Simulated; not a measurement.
# O6HfNa2H6, PBE: a self-consistent calculation at fixed positions

Program: an electronic-structure code (development build), plane waves with its own PAW datasets. The cell is a slab in vacuum. It was generated, and needn't be a real material.

## Input

Lengths are in Å, energies in eV and positions fractional. Keys for the starting density, mixing and convergence are left out.

```yaml
crystal:
  lattice:
    - [5.70336, 0.0, 0.0]
    - [0.183121, -5.908342, 0.0]
    - [0.0, 0.0, 20.80510052]
  atoms:
    - { symbol: O, position: [0.828565, 0.0347, 0.50464935] }
    - { symbol: O, position: [0.662128, 0.469875, 0.5646605] }
    - { symbol: O, position: [0.980181, 0.458576, 0.45791684] }
    - { symbol: O, position: [0.530948, 0.602592, 0.4460739] }
    - { symbol: O, position: [0.124249, 0.689442, 0.58412919] }
    - { symbol: O, position: [0.363432, 0.168818, 0.50054644] }
    - { symbol: Hf, position: [0.679401, 0.310014, 0.47617258] }
    - { symbol: Na, position: [0.843835, 0.810474, 0.40855366] }
    - { symbol: Na, position: [0.496536, 0.82685, 0.54315457] }
    - { symbol: H, position: [0.973998, 0.039308, 0.53704631] }
    - { symbol: H, position: [0.794, 0.500365, 0.59144634] }
    - { symbol: H, position: [0.108633, 0.44081, 0.48123031] }
    - { symbol: H, position: [0.393027, 0.591203, 0.41006593] }
    - { symbol: H, position: [0.989735, 0.679696, 0.56056745] }
    - { symbol: H, position: [0.223778, 0.181893, 0.47452399] }
kpoints:
  mp_grid: { grid: [3, 3, 1], shift: [0.5, 0.0, 0.0] }
magnetization:
  spin_polarized: false
scf:
  occupations: { method: fermi_dirac }
  lower_state_search: "off"
hamiltonian:
  pseudopotentials: { kind: paw }
  xc: pbe
efield:
  axis: 3
  dipole_correction: true
basis:
  ecutwfc: 420
```

## Result

- Free energy: -22197.5324 eV per cell, -1479.8355 eV per atom (its zero depends on the PAW datasets)
- Energy extrapolated to zero smearing: -22197.4648 eV per cell
- Valence electrons: 86
- k-points at the start of the run: 5
- Spin: not polarised

Electrons near each atom are the smooth valence density's integral over a sphere (radii in Å: O 0.95, Hf 1.40, Na 1.40, H 0.66). The spheres may overlap, only waves up to 11 Å⁻¹ are summed, and the values aren't ionic charges.

| Atom | Electrons |
|---|---|
| O 1 | 5.87 |
| O 2 | 5.84 |
| O 3 | 5.99 |
| O 4 | 5.79 |
| O 5 | 5.74 |
| O 6 | 5.86 |
| Hf 7 | 24.68 |
| Na 8 | 8.27 |
| Na 9 | 8.35 |
| H 10 | 0.79 |
| H 11 | 1.07 |
| H 12 | 1.30 |
| H 13 | 0.79 |
| H 14 | 1.23 |
| H 15 | 1.07 |

Long-wave Fourier components of the smooth valence density, as its integral over the cell times exp(-iG·r), in electrons:

| h k l | d, Å | Re | Im |
|---|---|---|---|
| 0 0 1 | 20.805 | -81.0 | -3.72 |
| 0 0 2 | 10.403 | 67.3 | 6.78 |
| 0 0 3 | 6.935 | -48.6 | -8.90 |
| 0 1 0 | 5.908 | -12.8 | -6.59 |
| 1 0 0 | 5.701 | -11.3 | 29.1 |
| 0 1 1 | 5.684 | 9.06 | 9.04 |
| 0 1 -1 | 5.684 | 14.4 | 8.07 |
| 1 0 1 | 5.498 | 18.1 | -28.6 |
| 1 0 -1 | 5.498 | 5.34 | -26.7 |
| 0 0 4 | 5.201 | 29.5 | 10.1 |
| 0 1 2 | 5.138 | -3.14 | -15.5 |
| 0 1 -2 | 5.138 | -14.4 | -12.0 |
| 1 0 2 | 4.999 | -23.9 | 25.5 |
| 1 0 -2 | 4.999 | -1.55 | 22.1 |

This state isn't known to be the ground state.
